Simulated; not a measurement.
# Se8Sn2Cd2Cu4, PBE: a self-consistent calculation at fixed positions

Program: an electronic-structure code (development build), plane waves with its own PAW datasets. The cell is strained, with displaced atoms. It was generated, and needn't be a real material.

## Input

Lengths are in Å, energies in eV and positions fractional. Keys for the starting density, mixing and convergence are left out.

```yaml
crystal:
  lattice:
    - [-2.974421, 2.957695, 5.813864]
    - [5.952854, 0.005516, -0.000769]
    - [2.985453, 8.945277, -5.84515]
  atoms:
    - { symbol: Se, position: [0.336722, 0.411582, 0.037542] }
    - { symbol: Se, position: [0.844857, 0.397524, 0.566827] }
    - { symbol: Se, position: [0.100632, 0.132, 0.426109] }
    - { symbol: Se, position: [0.6302, 0.147081, 0.940353] }
    - { symbol: Se, position: [0.055094, 0.845209, 0.79417] }
    - { symbol: Se, position: [0.596632, 0.910422, 0.290573] }
    - { symbol: Se, position: [0.39986, 0.528006, 0.70027] }
    - { symbol: Se, position: [0.913166, 0.589901, 0.201793] }
    - { symbol: Sn, position: [0.237717, 0.489091, 0.248586] }
    - { symbol: Sn, position: [0.734524, 0.494902, 0.743934] }
    - { symbol: Cd, position: [0.999095, 0.002891, 0.003001] }
    - { symbol: Cd, position: [0.474249, 0.006026, 0.496483] }
    - { symbol: Cu, position: [0.096146, 0.249462, 0.606638] }
    - { symbol: Cu, position: [0.611376, 0.277505, 0.121083] }
    - { symbol: Cu, position: [0.374803, 0.768635, 0.856859] }
    - { symbol: Cu, position: [0.830923, 0.757928, 0.360602] }
kpoints:
  mp_grid: { grid: [3, 4, 2], shift: [0.0, 0.0, 0.5] }
magnetization:
  spin_polarized: false
scf:
  occupations: { method: fermi_dirac }
  lower_state_search: "off"
hamiltonian:
  pseudopotentials: { kind: paw }
  xc: pbe
basis:
  ecutwfc: 420
```

## Result

- Free energy: -98814.4181 eV per cell, -6175.9011 eV per atom (its zero depends on the PAW datasets)
- Energy extrapolated to zero smearing: -98814.3999 eV per cell
- Valence electrons: 272
- k-points at the start of the run: 12
- Spin: not polarised

Electrons near each atom are the smooth valence density's integral over a sphere (radii in Å: Se 1.40, Sn 1.40, Cd 1.40, Cu 1.40). The spheres may overlap, only waves up to 11 Å⁻¹ are summed, and the values aren't ionic charges.

| Atom | Electrons |
|---|---|
| Se 1 | 15.01 |
| Se 2 | 15.12 |
| Se 3 | 15.12 |
| Se 4 | 15.06 |
| Se 5 | 15.07 |
| Se 6 | 15.15 |
| Se 7 | 15.13 |
| Se 8 | 15.07 |
| Sn 9 | 12.21 |
| Sn 10 | 12.44 |
| Cd 11 | 18.58 |
| Cd 12 | 18.50 |
| Cu 13 | 18.77 |
| Cu 14 | 18.66 |
| Cu 15 | 18.45 |
| Cu 16 | 18.70 |

Long-wave Fourier components of the smooth valence density, as its integral over the cell times exp(-iG·r), in electrons:

| h k l | d, Å | Re | Im |
|---|---|---|---|
| 0 0 1 | 10.621 | -0.12 | -0.48 |
| 1 0 0 | 6.486 | 1.96 | 5.46 |
| 1 0 -1 | 5.821 | -43.5 | -1.03 |
| 0 0 2 | 5.311 | 3.21 | 0.81 |
| 1 -1 -1 | 5.301 | 0.07 | -8.02 |
| 0 1 0 | 5.300 | 0.84 | -10.2 |
| 1 0 1 | 5.288 | 5.48 | -5.09 |
| 0 1 1 | 5.191 | -2.70 | -3.02 |
| 1 -1 0 | 5.184 | 4.56 | -0.75 |
| 1 -1 -2 | 4.398 | 7.36 | 1.56 |
| 0 1 -1 | 4.393 | -3.48 | 8.99 |
| 1 0 -2 | 4.345 | 0.90 | -2.20 |
| 0 1 2 | 4.213 | -12.8 | -3.89 |
| 1 -1 1 | 4.205 | -5.49 | -17.8 |

This state isn't known to be the ground state.
